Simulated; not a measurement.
# Co2Sb2S2, a composed functional: a self-consistent calculation at fixed positions

Program: an electronic-structure code (development build), plane waves with its own PAW datasets. The cell is strained, with displaced atoms. It was generated, and needn't be a real material.

## Input

Lengths are in Å, energies in eV and positions fractional. Keys for the starting density, mixing and convergence are left out.

```yaml
crystal:
  lattice:
    - [5.027203, 0.026642, -0.003147]
    - [0.031994, 5.901561, -0.015854]
    - [-0.00233, -0.009775, 3.671537]
  atoms:
    - { symbol: Co, position: [0.304442, 0.975919, 0.993215], spin: 3.0 }
    - { symbol: Co, position: [0.71082, 0.493512, 0.501753], spin: -3.0 }
    - { symbol: Sb, position: [0.047611, 0.369263, 0.029032] }
    - { symbol: Sb, position: [0.94518, 0.858106, 0.527638] }
    - { symbol: S, position: [0.467474, 0.63505, 0.963921] }
    - { symbol: S, position: [0.50555, 0.138438, 0.458209] }
kpoints:
  mp_grid: { grid: [4, 3, 5], shift: [0, 0, 0] }
magnetization:
  spin_polarized: true
scf:
  occupations: { method: gaussian, width: 0.0792 }
hamiltonian:
  pseudopotentials: { kind: paw }
  xc:
    exchange: pbe
    correlation: pbe
    exx: { coeff: 0.188, omega: 0.205 }
basis:
  ecutwfc: 420
```

## Result

- Free energy: -25030.4587 eV per cell, -4171.7431 eV per atom (its zero depends on the PAW datasets)
- Energy extrapolated to zero smearing: -25030.4581 eV per cell
- Valence electrons: 76
- k-points at the start of the run: 31
- Spin: collinear
- Total spin moment of the cell: about 0.4 μB

Electrons near each atom are the smooth valence density's integral over a sphere (radii in Å: Co 1.39, Sb 1.40, S 1.32). The spheres may overlap, only waves up to 11 Å⁻¹ are summed, and the values aren't ionic charges. The spin moments are the program's own, from other spheres that don't overlap.

| Atom | Electrons | Spin moment, μB |
|---|---|---|
| Co 1 | 17.02 | 0.88 |
| Co 2 | 16.98 | -0.39 |
| Sb 3 | 13.06 | 0.02 |
| Sb 4 | 13.07 | -0.06 |
| S 5 | 5.47 | -0.01 |
| S 6 | 5.39 | 0.01 |

Long-wave Fourier components of the smooth valence density, as its integral over the cell times exp(-iG·r), in electrons:

| h k l | d, Å | Re | Im |
|---|---|---|---|
| 0 1 0 | 5.901 | -0.91 | 2.23 |
| 1 0 0 | 5.027 | 5.24 | 0.22 |
| 1 1 0 | 3.847 | -3.72 | -22.0 |
| 1 -1 0 | 3.807 | -0.04 | -21.7 |
| 0 0 1 | 3.671 | -0.03 | 0.54 |
| 0 1 -1 | 3.125 | 13.9 | -8.68 |
| 0 1 1 | 3.110 | 6.93 | -5.41 |
| 1 0 -1 | 2.967 | -0.59 | -29.9 |
| 1 0 1 | 2.963 | -1.46 | -30.3 |
| 0 2 0 | 2.951 | 21.3 | 17.0 |
| 1 1 -1 | 2.662 | -11.3 | -16.6 |
| 1 1 1 | 2.650 | -12.7 | -11.8 |
| 1 -1 1 | 2.646 | -13.9 | 17.5 |
| 1 -1 -1 | 2.639 | -17.4 | 13.1 |

This state isn't known to be the ground state.
